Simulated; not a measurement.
# O8Ta2In2, PBE: a self-consistent calculation at fixed positions

Program: an electronic-structure code (development build), plane waves with its own PAW datasets. The cell is strained, with displaced atoms. It was generated, and needn't be a real material.

## Input

Lengths are in Å, energies in eV and positions fractional. Keys for the starting density, mixing and convergence are left out.

```yaml
crystal:
  lattice:
    - [4.779514, 0.009987, -0.023568]
    - [0.011941, 5.793127, 0.033309]
    - [-0.152068, 0.02947, 5.15143]
  atoms:
    - { symbol: O, position: [0.244558, 0.099055, 0.577305] }
    - { symbol: O, position: [0.718592, 0.114451, 0.914666] }
    - { symbol: O, position: [0.765375, 0.867575, 0.388157] }
    - { symbol: O, position: [0.261033, 0.88, 0.057488] }
    - { symbol: O, position: [0.270523, 0.399791, 0.039255] }
    - { symbol: O, position: [0.734483, 0.389702, 0.411289] }
    - { symbol: O, position: [0.720771, 0.594933, 0.936881] }
    - { symbol: O, position: [0.311129, 0.610992, 0.539902] }
    - { symbol: Ta, position: [0.509817, 0.65885, 0.255499] }
    - { symbol: Ta, position: [0.487038, 0.343992, 0.729547] }
    - { symbol: In, position: [0.0364, 0.176458, 0.24554] }
    - { symbol: In, position: [0.975677, 0.814927, 0.76423] }
kpoints:
  mp_grid: { grid: [4, 3, 4], shift: [0.5, 0.5, 0.0] }
magnetization:
  spin_polarized: false
scf:
  occupations: { method: fermi_dirac }
  lower_state_search: "off"
hamiltonian:
  pseudopotentials: { kind: paw }
  xc: pbe
basis:
  ecutwfc: 420
```

## Result

- Free energy: -35606.1842 eV per cell, -2967.1820 eV per atom (its zero depends on the PAW datasets)
- Energy extrapolated to zero smearing: -35606.1842 eV per cell
- Valence electrons: 100
- k-points at the start of the run: 24
- Spin: not polarised

Electrons near each atom are the smooth valence density's integral over a sphere (radii in Å: O 0.95, Ta 1.40, In 1.40). The spheres may overlap, only waves up to 11 Å⁻¹ are summed, and the values aren't ionic charges.

| Atom | Electrons |
|---|---|
| O 1 | 5.75 |
| O 2 | 5.70 |
| O 3 | 5.79 |
| O 4 | 5.75 |
| O 5 | 5.82 |
| O 6 | 5.79 |
| O 7 | 5.84 |
| O 8 | 5.93 |
| Ta 9 | 12.33 |
| Ta 10 | 11.79 |
| In 11 | 11.74 |
| In 12 | 11.67 |

Long-wave Fourier components of the smooth valence density, as the integral over the cell of the density times exp(-iG·r), in electrons:

| h k l | d, Å | Re | Im |
|---|---|---|---|
| 0 1 0 | 5.793 | -3.27 | 1.22 |
| 0 0 1 | 5.150 | 0.96 | -1.03 |
| 1 0 0 | 4.777 | -4.07 | -0.66 |
| 0 1 1 | 3.871 | 0.63 | 0.95 |
| 0 1 -1 | 3.827 | 1.11 | 0.25 |
| 1 1 0 | 3.694 | 14.9 | -1.48 |
| 1 -1 0 | 3.677 | 21.6 | -1.14 |
| 1 0 -1 | 3.564 | 1.54 | 1.09 |
| 1 0 1 | 3.444 | 1.05 | -0.58 |
| 1 -1 -1 | 3.042 | -24.6 | 0.77 |
| 1 1 -1 | 3.029 | 23.3 | 1.32 |
| 1 1 1 | 2.974 | -25.8 | 1.60 |
| 1 -1 1 | 2.946 | 19.6 | -1.05 |
| 0 2 0 | 2.896 | -7.89 | -0.14 |

This state isn't known to be the ground state.
